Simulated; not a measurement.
# LuCd6Ge6, r2SCAN: a self-consistent calculation at fixed positions

Program: an electronic-structure code (development build), plane waves with its own PAW datasets. The cell is a known structure type with other elements put in, then strained and with its atoms displaced. It was generated, and needn't be a real material.

## Input

Lengths are in Å, energies in eV and positions fractional. Keys for the starting density, mixing and convergence are left out.

```yaml
crystal:
  lattice:
    - [2.753041, 5.139971, 0.094374]
    - [-2.958409, 5.25854, -0.159261]
    - [0.395898, -0.058475, 8.698645]
  atoms:
    - { symbol: Lu, position: [0.965109, 0.05001, 0.966773] }
    - { symbol: Cd, position: [0.515945, 0.438008, 0.231342] }
    - { symbol: Cd, position: [0.526164, 0.957482, 0.229179] }
    - { symbol: Cd, position: [0.070352, 0.477341, 0.258603] }
    - { symbol: Cd, position: [0.002126, 0.518615, 0.738288] }
    - { symbol: Cd, position: [0.539298, 0.006853, 0.729803] }
    - { symbol: Cd, position: [0.459533, 0.509327, 0.784777] }
    - { symbol: Ge, position: [0.315373, 0.35878, 0.480405] }
    - { symbol: Ge, position: [0.720961, 0.683235, 0.501582] }
    - { symbol: Ge, position: [0.295875, 0.304305, 0.996834] }
    - { symbol: Ge, position: [0.588774, 0.64348, 0.003861] }
    - { symbol: Ge, position: [0.999, 0.043674, 0.367912] }
    - { symbol: Ge, position: [0.006701, 0.936557, 0.621197] }
kpoints:
  mp_grid: { grid: [4, 4, 2], shift: [0.5, 0.5, 0.0] }
magnetization:
  spin_polarized: false
scf:
  occupations: { method: cold, width: 0.0102 }
  lower_state_search: "off"
hamiltonian:
  pseudopotentials: { kind: paw }
  xc: r2scan
basis:
  ecutwfc: 500
```

## Result

- Free energy: -90163.2836 eV per cell, -6935.6372 eV per atom (its zero depends on the PAW datasets)
- Energy extrapolated to zero smearing: -90163.2834 eV per cell
- Valence electrons: 229
- k-points at the start of the run: 16
- Spin: not polarised

Electrons near each atom are the smooth valence density's integral over a sphere (radii in Å: Lu 1.40, Cd 1.40, Ge 1.40). The spheres may overlap, only waves up to 11 Å⁻¹ are summed, and the values aren't ionic charges.

| Atom | Electrons |
|---|---|
| Lu 1 | 22.74 |
| Cd 2 | 19.06 |
| Cd 3 | 18.89 |
| Cd 4 | 19.15 |
| Cd 5 | 18.98 |
| Cd 6 | 18.98 |
| Cd 7 | 19.02 |
| Ge 8 | 13.07 |
| Ge 9 | 12.96 |
| Ge 10 | 13.09 |
| Ge 11 | 13.19 |
| Ge 12 | 12.82 |
| Ge 13 | 13.00 |

Long-wave Fourier components of the smooth valence density, as its integral over the cell times exp(-iG·r), in electrons:

| h k l | d, Å | Re | Im |
|---|---|---|---|
| 0 0 1 | 8.672 | 8.63 | 2.37 |
| 1 1 0 | 5.196 | -13.3 | 16.7 |
| 0 1 0 | 5.077 | -14.3 | -7.59 |
| 1 0 0 | 4.910 | -10.2 | -3.31 |
| 0 1 -1 | 4.553 | 12.7 | -14.6 |
| 1 1 -1 | 4.477 | 24.3 | -15.1 |
| 1 1 1 | 4.437 | 12.7 | -7.18 |
| 1 0 1 | 4.412 | -14.5 | 5.25 |
| 0 0 2 | 4.336 | -30.5 | 4.87 |
| 0 1 1 | 4.228 | -9.60 | -6.84 |
| 1 0 -1 | 4.146 | -6.35 | -8.31 |
| 0 1 -2 | 3.444 | 10.5 | 0.72 |
| 1 0 2 | 3.373 | 30.0 | 13.1 |
| 1 1 -2 | 3.346 | 20.5 | -34.4 |

This state isn't known to be the ground state.
